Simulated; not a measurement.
# LiTl2Ho, PBE: a self-consistent calculation at fixed positions

Program: an electronic-structure code (development build), plane waves with its own PAW datasets. The cell is disordered. It was generated, and needn't be a real material.

## Input

Lengths are in Å, energies in eV and positions fractional. Keys for the starting density, mixing and convergence are left out.

```yaml
crystal:
  lattice:
    - [4.639239, -0.644949, -0.709426]
    - [0.39718, 3.795283, 0.210866]
    - [0.498884, -0.305099, 5.066954]
  atoms:
    - { symbol: Li, position: [0.232457, 0.125461, 0.690278] }
    - { symbol: Tl, position: [0.772427, 0.729949, 0.553103] }
    - { symbol: Tl, position: [0.261155, 0.570159, 0.286066] }
    - { symbol: Ho, position: [0.736863, 0.172105, 0.052361] }
kpoints:
  mp_grid: { grid: [4, 5, 4], shift: [0.0, 0.0, 0.0] }
magnetization:
  spin_polarized: false
scf:
  occupations: { method: fermi_dirac }
  lower_state_search: "off"
hamiltonian:
  pseudopotentials: { kind: paw }
  xc: pbe
basis:
  ecutwfc: 420
```

## Result

- Free energy: -34410.1005 eV per cell, -8602.5251 eV per atom (its zero depends on the PAW datasets)
- Energy extrapolated to zero smearing: -34409.7410 eV per cell
- Valence electrons: 50
- k-points at the start of the run: 42
- Spin: not polarised

Electrons near each atom are the smooth valence density's integral over a sphere (radii in Å: Li 1.40, Tl 1.40, Ho 1.40). The spheres may overlap, only waves up to 11 Å⁻¹ are summed, and the values aren't ionic charges.

| Atom | Electrons |
|---|---|
| Li 1 | 2.72 |
| Tl 2 | 11.52 |
| Tl 3 | 11.48 |
| Ho 4 | 18.99 |

Long-wave Fourier components of the smooth valence density, as its integral over the cell times exp(-iG·r), in electrons:

| h k l | d, Å | Re | Im |
|---|---|---|---|
| 0 0 1 | 5.095 | 3.77 | -10.1 |
| 1 0 0 | 4.728 | -0.43 | 14.7 |
| 0 1 0 | 3.818 | -0.07 | -3.02 |
| 1 0 -1 | 3.546 | 1.66 | 7.54 |
| 1 0 1 | 3.391 | -5.76 | 10.5 |
| 0 1 1 | 3.061 | 5.69 | -13.2 |
| 0 1 -1 | 3.050 | 9.97 | -23.2 |
| 1 -1 0 | 3.033 | -6.87 | 8.97 |
| 1 1 0 | 2.912 | 6.65 | 11.8 |
| 1 -1 -1 | 2.643 | -24.6 | -3.57 |
| 1 -1 1 | 2.571 | -7.61 | 13.8 |
| 1 1 -1 | 2.556 | 6.66 | 14.2 |
| 0 0 2 | 2.548 | 7.59 | -9.54 |
| 1 1 1 | 2.502 | 22.2 | -3.09 |

This state isn't known to be the ground state.
